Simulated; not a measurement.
# LuPb4, PBE: a self-consistent calculation at fixed positions

Program: an electronic-structure code (development build), plane waves with its own PAW datasets. The cell is a crystal's, with a point defect. It was generated, and needn't be a real material.

## Input

Lengths are in Å, energies in eV and positions fractional. Keys for the starting density, mixing and convergence are left out.

```yaml
crystal:
  lattice:
    - [-1.764666, 1.876261, 6.509684]
    - [3.689972, 0.00745, 0.043273]
    - [0.0149, 7.354166, 0.046829]
  atoms:
    - { symbol: Lu, position: [0.000661, 0.918876, 0.518352] }
    - { symbol: Pb, position: [0.655318, 0.331211, 0.831628] }
    - { symbol: Pb, position: [0.646977, 0.387226, 0.339543] }
    - { symbol: Pb, position: [0.322656, 0.682046, 0.661742] }
    - { symbol: Pb, position: [0.364977, 0.70611, 0.124786] }
kpoints:
  mp_grid: { grid: [3, 5, 3], shift: [0.0, 0.5, 0.0] }
magnetization:
  spin_polarized: false
scf:
  occupations: { method: fermi_dirac, width: 0.0876 }
  lower_state_search: "off"
hamiltonian:
  pseudopotentials: { kind: paw }
  xc: pbe
basis:
  ecutwfc: 420
```

## Result

- Free energy: -62357.3268 eV per cell, -12471.4654 eV per atom (its zero depends on the PAW datasets)
- Energy extrapolated to zero smearing: -62357.2775 eV per cell
- Valence electrons: 81
- k-points at the start of the run: 23
- Spin: not polarised

Electrons near each atom are the smooth valence density's integral over a sphere (radii in Å: Lu 1.40, Pb 1.40). The spheres may overlap, only waves up to 11 Å⁻¹ are summed, and the values aren't ionic charges.

| Atom | Electrons |
|---|---|
| Lu 1 | 22.73 |
| Pb 2 | 12.03 |
| Pb 3 | 11.99 |
| Pb 4 | 12.03 |
| Pb 5 | 11.99 |

Long-wave Fourier components of the smooth valence density, as its integral over the cell times exp(-iG·r), in electrons:

| h k l | d, Å | Re | Im |
|---|---|---|---|
| 0 0 1 | 7.054 | -21.1 | 4.73 |
| 1 0 0 | 6.518 | -4.59 | -0.36 |
| 1 0 1 | 5.649 | -21.7 | 3.04 |
| 1 0 -1 | 4.228 | -23.7 | -4.14 |
| 0 1 0 | 3.572 | -0.74 | 12.2 |
| 1 0 2 | 3.550 | -1.31 | -7.40 |
| 1 -1 0 | 3.528 | 1.45 | -11.5 |
| 0 0 2 | 3.527 | 6.08 | -5.48 |
| 2 0 1 | 3.340 | -16.1 | 0.70 |
| 0 1 1 | 3.287 | -14.0 | -5.45 |
| 1 -1 1 | 3.260 | -17.3 | 8.81 |
| 2 0 0 | 3.259 | 6.71 | -1.01 |
| 0 1 -1 | 3.095 | -13.4 | -9.70 |
| 1 -1 -1 | 3.060 | -16.7 | 12.6 |

This state isn't known to be the ground state.
